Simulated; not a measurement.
# Mo2Cu2O8, PBE +U: a self-consistent calculation at fixed positions

Program: an electronic-structure code (development build), plane waves with its own PAW datasets. The cell is a known structure type with other elements put in, at an estimated volume. It was generated, and needn't be a real material.

## Input

Lengths are in Å, energies in eV and positions fractional. Keys for the starting density, mixing and convergence are left out.

```yaml
crystal:
  lattice:
    - [4.6953441, 0.0, 0.0]
    - [0.72896473, 5.77850392, 0.0]
    - [-0.20991434, -0.12516282, 4.86473719]
  atoms:
    - { symbol: Mo, position: [0.02117, 0.17347, 0.25421] }
    - { symbol: Mo, position: [0.97883, 0.82653, 0.74579] }
    - { symbol: Cu, position: [0.4953, 0.6601, 0.2453] }
    - { symbol: Cu, position: [0.5047, 0.3399, 0.7547] }
    - { symbol: O, position: [0.249, 0.3519, 0.4239] }
    - { symbol: O, position: [0.751, 0.6481, 0.5761] }
    - { symbol: O, position: [0.2162, 0.8811, 0.4276] }
    - { symbol: O, position: [0.7838, 0.1189, 0.5724] }
    - { symbol: O, position: [0.7362, 0.3801, 0.097] }
    - { symbol: O, position: [0.2638, 0.6199, 0.903] }
    - { symbol: O, position: [0.779, 0.9073, 0.0502] }
    - { symbol: O, position: [0.221, 0.0927, 0.9498] }
kpoints:
  mp_grid: { grid: [4, 3, 4], shift: [0.0, 0.0, 0.0] }
magnetization:
  spin_polarized: true
scf:
  occupations: { method: fermi_dirac, width: 0.1119 }
hamiltonian:
  pseudopotentials: { kind: paw }
  xc: pbe
  hubbard:
    projectors: all-electron-ortho-atomic
    sites: [{ species: Cu, l: d, u: 6.38, j: 0.76 }]
basis:
  ecutwfc: 420
```

## Result

- Free energy: -27697.4978 eV per cell, -2308.1248 eV per atom (its zero depends on the PAW datasets)
- Energy extrapolated to zero smearing: -27697.4972 eV per cell
- Valence electrons: 114
- k-points at the start of the run: 26 (the crystal's symmetry wasn't imposed)
- Spin: collinear
- Total spin moment of the cell: about 0.0 μB

Electrons near each atom are the smooth valence density's integral over a sphere (radii in Å: Mo 1.40, Cu 1.40, O 0.95). The spheres may overlap, only waves up to 11 Å⁻¹ are summed, and the values aren't ionic charges. The spin moments are the program's own, from other spheres that don't overlap.

| Atom | Electrons | Spin moment, μB |
|---|---|---|
| Mo 1 | 13.98 | -0.01 |
| Mo 2 | 13.98 | 0.01 |
| Cu 3 | 18.83 | 0.67 |
| Cu 4 | 18.83 | -0.67 |
| O 5 | 5.76 | -0.04 |
| O 6 | 5.76 | 0.04 |
| O 7 | 5.76 | 0.04 |
| O 8 | 5.76 | -0.04 |
| O 9 | 5.75 | -0.01 |
| O 10 | 5.75 | 0.01 |
| O 11 | 5.73 | 0.00 |
| O 12 | 5.73 | 0.00 |

Long-wave Fourier components of the smooth valence density, as the integral over the cell of the density times exp(-iG·r), in electrons:

| h k l | d, Å | Re | Im |
|---|---|---|---|
| 0 1 0 | 5.777 | -5.27 | 0.00 |
| 0 0 1 | 4.865 | 0.28 | 0.00 |
| 1 0 0 | 4.655 | -9.38 | 0.00 |
| 1 1 0 | 3.866 | 27.6 | 0.00 |
| 0 1 -1 | 3.769 | -7.58 | 0.00 |
| 0 1 1 | 3.675 | 7.52 | 0.00 |
| 1 0 -1 | 3.432 | 1.11 | 0.00 |
| 1 -1 0 | 3.423 | 28.6 | 0.00 |
| 1 0 1 | 3.299 | -5.41 | 0.00 |
| 1 1 -1 | 3.103 | 41.7 | 0.00 |
| 1 1 1 | 2.956 | -35.9 | 0.00 |
| 0 2 0 | 2.888 | -18.2 | 0.00 |
| 1 -1 -1 | 2.818 | -33.3 | 0.00 |
| 1 -1 1 | 2.781 | 31.8 | 0.00 |

This state isn't known to be the ground state.
